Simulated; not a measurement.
# CH3F, PBE: a self-consistent calculation at fixed positions

Program: an electronic-structure code (development build), plane waves with its own PAW datasets. The system is an isolated atom, molecule or cluster in a periodic box.

## Input

Lengths are in Å, energies in eV and positions fractional. Keys for the starting density, mixing and convergence are left out.

```yaml
crystal:
  lattice:
    - [10.634918, 0.0, 0.0]
    - [0.0, 10.887967, 0.0]
    - [0.0, 0.0, 11.07681]
  atoms:
    - { symbol: C, position: [0.503238832, 0.492599223, 0.477082324] }
    - { symbol: H, position: [0.458135467, 0.577893422, 0.469604615] }
    - { symbol: F, position: [0.557100143, 0.481328863, 0.585089714] }
    - { symbol: H, position: [0.432150255, 0.422106578, 0.481844571] }
    - { symbol: H, position: [0.567849745, 0.475024115, 0.414910286] }
kpoints:
  mp_grid: { grid: [1, 1, 1], shift: [0.0, 0.0, 0.0] }
magnetization:
  spin_polarized: false
scf:
  occupations: { method: fermi_dirac }
  lower_state_search: "off"
hamiltonian:
  pseudopotentials: { kind: paw }
  xc: pbe
basis:
  ecutwfc: 420
```

## Result

- Free energy: -1106.4912 eV per cell, -221.2982 eV per atom (its zero depends on the PAW datasets)
- Energy extrapolated to zero smearing: -1106.4912 eV per cell
- Valence electrons: 14
- k-points at the start of the run: 1
- Spin: not polarised

Electrons near each atom are the smooth valence density's integral over a sphere (radii in Å: C 1.06, H 0.66, F 0.96). The spheres may overlap, only waves up to 11 Å⁻¹ are summed, and the values aren't ionic charges.

| Atom | Electrons |
|---|---|
| C 1 | 5.19 |
| H 2 | 0.94 |
| F 3 | 6.88 |
| H 4 | 0.91 |
| H 5 | 1.02 |

Long-wave Fourier components of the smooth valence density, as its integral over the cell times exp(-iG·r), in electrons:

| h k l | d, Å | Re | Im |
|---|---|---|---|
| 0 0 1 | 11.077 | -12.4 | 2.30 |
| 0 1 0 | 10.888 | -13.3 | -1.15 |
| 1 0 0 | 10.635 | -12.9 | 2.30 |
| 0 1 1 | 7.765 | 12.1 | -1.28 |
| 0 1 -1 | 7.765 | 11.4 | 3.26 |
| 1 0 1 | 7.671 | 10.3 | -3.95 |
| 1 0 -1 | 7.671 | 12.6 | 0.21 |
| 1 1 0 | 7.608 | 12.6 | -1.26 |
| 1 -1 0 | 7.608 | 12.0 | -3.32 |
| 1 1 1 | 6.271 | -10.3 | 3.16 |
| 1 1 -1 | 6.271 | -11.9 | -1.19 |
| 1 -1 1 | 6.271 | -9.25 | 4.70 |
| 1 -1 -1 | 6.271 | -12.1 | 0.81 |
| 0 0 2 | 5.538 | 8.35 | -3.55 |

This state isn't known to be the ground state.
